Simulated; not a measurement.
# Rh4Y2Si4, a composed functional: a self-consistent calculation at fixed positions

Program: an electronic-structure code (development build), plane waves with its own PAW datasets. The cell is a slab in vacuum. It was generated, and needn't be a real material.

## Input

Lengths are in Å, energies in eV and positions fractional. Keys for the starting density, mixing and convergence are left out.

```yaml
crystal:
  lattice:
    - [4.03527, 0.0, 0.0]
    - [2.21126, 5.229848, 0.0]
    - [0.0, 0.0, 23.28242005]
  atoms:
    - { symbol: Rh, position: [0.204221, 0.59753, 0.38243346] }
    - { symbol: Rh, position: [0.089103, 0.825552, 0.53716635] }
    - { symbol: Rh, position: [0.674558, 0.651299, 0.45936871] }
    - { symbol: Rh, position: [0.494755, 0.97854, 0.62031638] }
    - { symbol: "Y", position: [0.779254, 0.170283, 0.42376815] }
    - { symbol: "Y", position: [0.730099, 0.435352, 0.57236465] }
    - { symbol: Si, position: [0.226697, 0.469917, 0.47235] }
    - { symbol: Si, position: [0.129167, 0.760049, 0.63491768] }
    - { symbol: Si, position: [0.674315, 0.706573, 0.36508232] }
    - { symbol: Si, position: [0.506197, 0.019556, 0.50577297] }
kpoints:
  mp_grid: { grid: [5, 4, 1], shift: [0.0, 0.0, 0.0] }
magnetization:
  spin_polarized: false
scf:
  occupations: { method: gaussian, width: 0.2261 }
  lower_state_search: "off"
hamiltonian:
  pseudopotentials: { kind: paw }
  xc: { exchange: rpbe, correlation: pbe }
efield:
  axis: 3
  dipole_correction: true
basis:
  ecutwfc: 420
```

## Result

- Free energy: -35909.7469 eV per cell, -3590.9747 eV per atom (its zero depends on the PAW datasets)
- Energy extrapolated to zero smearing: -35909.6485 eV per cell
- Valence electrons: 106
- k-points at the start of the run: 11
- Spin: not polarised

Electrons near each atom are the smooth valence density's integral over a sphere (radii in Å: Rh 1.40, Y 1.40, Si 1.40). The spheres may overlap, only waves up to 11 Å⁻¹ are summed, and the values aren't ionic charges.

| Atom | Electrons |
|---|---|
| Rh 1 | 16.94 |
| Rh 2 | 16.71 |
| Rh 3 | 17.15 |
| Rh 4 | 16.28 |
| Y 5 | 9.17 |
| Y 6 | 8.91 |
| Si 7 | 4.68 |
| Si 8 | 3.62 |
| Si 9 | 4.34 |
| Si 10 | 4.09 |

Long-wave Fourier components of the smooth valence density, as its integral over the cell times exp(-iG·r), in electrons:

| h k l | d, Å | Re | Im |
|---|---|---|---|
| 0 0 1 | 23.282 | -89.7 | -0.92 |
| 0 0 2 | 11.641 | 50.0 | 1.88 |
| 0 0 3 | 7.761 | -7.85 | -2.69 |
| 0 0 4 | 5.821 | -18.2 | 2.96 |
| 0 1 0 | 5.230 | -3.50 | 28.8 |
| 0 1 1 | 5.103 | 5.78 | -7.16 |
| 0 1 -1 | 5.103 | 1.42 | -42.0 |
| 0 1 2 | 4.771 | -6.30 | -10.5 |
| 0 1 -2 | 4.771 | -1.00 | 40.0 |
| 0 0 5 | 4.657 | 22.4 | -2.33 |
| 0 1 3 | 4.337 | 3.91 | 14.7 |
| 0 1 -3 | 4.337 | 2.25 | -25.6 |
| 0 1 4 | 3.890 | 0.92 | -5.10 |
| 0 1 -4 | 3.890 | -3.81 | 8.36 |

This state isn't known to be the ground state.
